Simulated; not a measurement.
# Hf4Ag4Mg2, LDA: a self-consistent calculation at fixed positions

Program: an electronic-structure code (development build), plane waves with its own PAW datasets. The cell is a known structure type with other elements put in, then strained and with its atoms displaced. It was generated, and needn't be a real material.

## Input

Lengths are in Å, energies in eV and positions fractional. Keys for the starting density, mixing and convergence are left out.

```yaml
crystal:
  lattice:
    - [7.61892, -0.054799, -0.027829]
    - [-0.054799, 7.619969, -0.024129]
    - [-0.013651, -0.011836, 3.764291]
  atoms:
    - { symbol: Hf, position: [0.168223, 0.649678, 0.45614] }
    - { symbol: Hf, position: [0.303136, 0.166615, 0.517365] }
    - { symbol: Hf, position: [0.813312, 0.347504, 0.527642] }
    - { symbol: Hf, position: [0.651062, 0.818947, 0.463494] }
    - { symbol: Ag, position: [0.3941, 0.85851, 0.009] }
    - { symbol: Ag, position: [0.1346, 0.357012, 0.022718] }
    - { symbol: Ag, position: [0.621531, 0.122409, 0.987026] }
    - { symbol: Ag, position: [0.870388, 0.59634, 0.924228] }
    - { symbol: Mg, position: [0.001525, 0.981119, 0.008463] }
    - { symbol: Mg, position: [0.503322, 0.502356, 0.00958] }
kpoints:
  mp_grid: { grid: [3, 3, 5], shift: [0.5, 0.5, 0.0] }
magnetization:
  spin_polarized: false
scf:
  occupations: { method: fermi_dirac }
  lower_state_search: "off"
hamiltonian:
  pseudopotentials: { kind: paw }
  xc: lda
basis:
  ecutwfc: 420
```

## Result

- Free energy: -95540.7935 eV per cell, -9554.0794 eV per atom (its zero depends on the PAW datasets)
- Energy extrapolated to zero smearing: -95540.6440 eV per cell
- Valence electrons: 200
- k-points at the start of the run: 23
- Spin: not polarised

Electrons near each atom are the smooth valence density's integral over a sphere (radii in Å: Hf 1.40, Ag 1.40, Mg 1.40). The spheres may overlap, only waves up to 11 Å⁻¹ are summed, and the values aren't ionic charges.

| Atom | Electrons |
|---|---|
| Hf 1 | 23.74 |
| Hf 2 | 23.75 |
| Hf 3 | 23.86 |
| Hf 4 | 23.79 |
| Ag 5 | 18.33 |
| Ag 6 | 18.34 |
| Ag 7 | 18.23 |
| Ag 8 | 18.38 |
| Mg 9 | 8.86 |
| Mg 10 | 8.97 |

Long-wave Fourier components of the smooth valence density, as its integral over the cell times exp(-iG·r), in electrons:

| h k l | d, Å | Re | Im |
|---|---|---|---|
| 0 1 0 | 7.619 | -7.68 | -0.35 |
| 1 0 0 | 7.618 | -3.60 | -0.90 |
| 1 -1 0 | 5.426 | -33.5 | 2.73 |
| 1 1 0 | 5.349 | -39.1 | -10.7 |
| 0 2 0 | 3.810 | -20.6 | -0.41 |
| 2 0 0 | 3.809 | -28.8 | -10.2 |
| 0 0 1 | 3.764 | -5.35 | -0.24 |
| 1 -2 0 | 3.427 | 29.3 | 9.69 |
| 2 -1 0 | 3.427 | -4.09 | -18.2 |
| 1 2 0 | 3.388 | -13.5 | 2.56 |
| 2 1 0 | 3.388 | 19.0 | 10.1 |
| 1 0 -1 | 3.385 | 6.73 | -2.22 |
| 0 1 -1 | 3.383 | -4.49 | 1.71 |
| 0 1 1 | 3.366 | 12.8 | -4.69 |

This state isn't known to be the ground state.
